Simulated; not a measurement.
# O7Zn2V2, r2SCAN: a self-consistent calculation at fixed positions

Program: an electronic-structure code (development build), plane waves with its own PAW datasets. The cell is strained, with displaced atoms. It was generated, and needn't be a real material.

## Input

Lengths are in Å, energies in eV and positions fractional. Keys for the starting density, mixing and convergence are left out.

```yaml
crystal:
  lattice:
    - [3.51356609, 4.25532991, 0.03329199]
    - [3.49381446, -4.23910527, 0.00642003]
    - [1.56755058, -0.01152354, -4.7945728]
  atoms:
    - { symbol: O, position: [0.40415905, 0.42213889, 0.78266822] }
    - { symbol: O, position: [0.58579695, 0.59827336, 0.19986442] }
    - { symbol: O, position: [0.3643116, 0.07484176, 0.27984006] }
    - { symbol: O, position: [0.94638543, 0.64056419, 0.71378969] }
    - { symbol: O, position: [0.62906516, 0.9369832, 0.70868502] }
    - { symbol: O, position: [0.06597161, 0.36310171, 0.30116415] }
    - { symbol: Zn, position: [0.30328262, 0.65809126, 0.51507247] }
    - { symbol: Zn, position: [0.69630274, 0.32182011, 0.48130254] }
    - { symbol: V, position: [0.21688707, 0.23516713, 0.08223643], spin: 2.0 }
    - { symbol: V, position: [0.77618489, 0.77399375, 0.90071938], spin: 2.0 }
    - { symbol: O, position: [0.00131621, 0.00441885, 0.99850644] }
kpoints:
  mp_grid: { grid: [4, 4, 4], shift: [0.5, 0.0, 0.0] }
magnetization:
  spin_polarized: true
scf:
  occupations: { method: fermi_dirac }
hamiltonian:
  pseudopotentials: { kind: paw }
  xc: r2scan
basis:
  ecutwfc: 500
```

## Result

- Free energy: -16470.2636 eV per cell, -1497.2967 eV per atom (its zero depends on the PAW datasets)
- Energy extrapolated to zero smearing: -16470.2636 eV per cell
- Valence electrons: 92
- k-points at the start of the run: 32
- Spin: collinear, with every site's spin moment under 0.01 μB

Electrons near each atom are the smooth valence density's integral over a sphere (radii in Å: O 0.95, Zn 1.40, V 1.40). The spheres may overlap, only waves up to 11 Å⁻¹ are summed, and the values aren't ionic charges.

| Atom | Electrons |
|---|---|
| O 1 | 5.84 |
| O 2 | 5.82 |
| O 3 | 5.76 |
| O 4 | 5.88 |
| O 5 | 5.79 |
| O 6 | 5.85 |
| Zn 7 | 11.31 |
| Zn 8 | 11.07 |
| V 9 | 15.52 |
| V 10 | 15.53 |
| O 11 | 5.80 |

Long-wave Fourier components of the smooth valence density, as the integral over the cell of the density times exp(-iG·r), in electrons:

| h k l | d, Å | Re | Im |
|---|---|---|---|
| 1 0 0 | 5.263 | -3.75 | -0.85 |
| 0 1 0 | 5.231 | -8.34 | -0.55 |
| 0 0 1 | 4.803 | 0.40 | 0.94 |
| 1 -1 0 | 4.247 | 16.3 | 2.81 |
| 0 1 1 | 4.065 | -4.83 | 0.58 |
| 1 0 1 | 4.059 | -2.94 | 0.03 |
| 1 1 0 | 3.336 | -7.72 | 1.50 |
| 1 1 1 | 3.243 | -40.0 | -2.20 |
| 1 -1 -1 | 3.192 | 35.0 | -0.79 |
| 1 0 -1 | 3.191 | 22.3 | -0.43 |
| 0 1 -1 | 3.174 | 29.1 | 0.44 |
| 1 -1 1 | 3.172 | 32.6 | 0.05 |
| 2 0 0 | 2.632 | -13.3 | -0.98 |
| 0 2 0 | 2.616 | -10.7 | -1.24 |

This state isn't known to be the ground state.
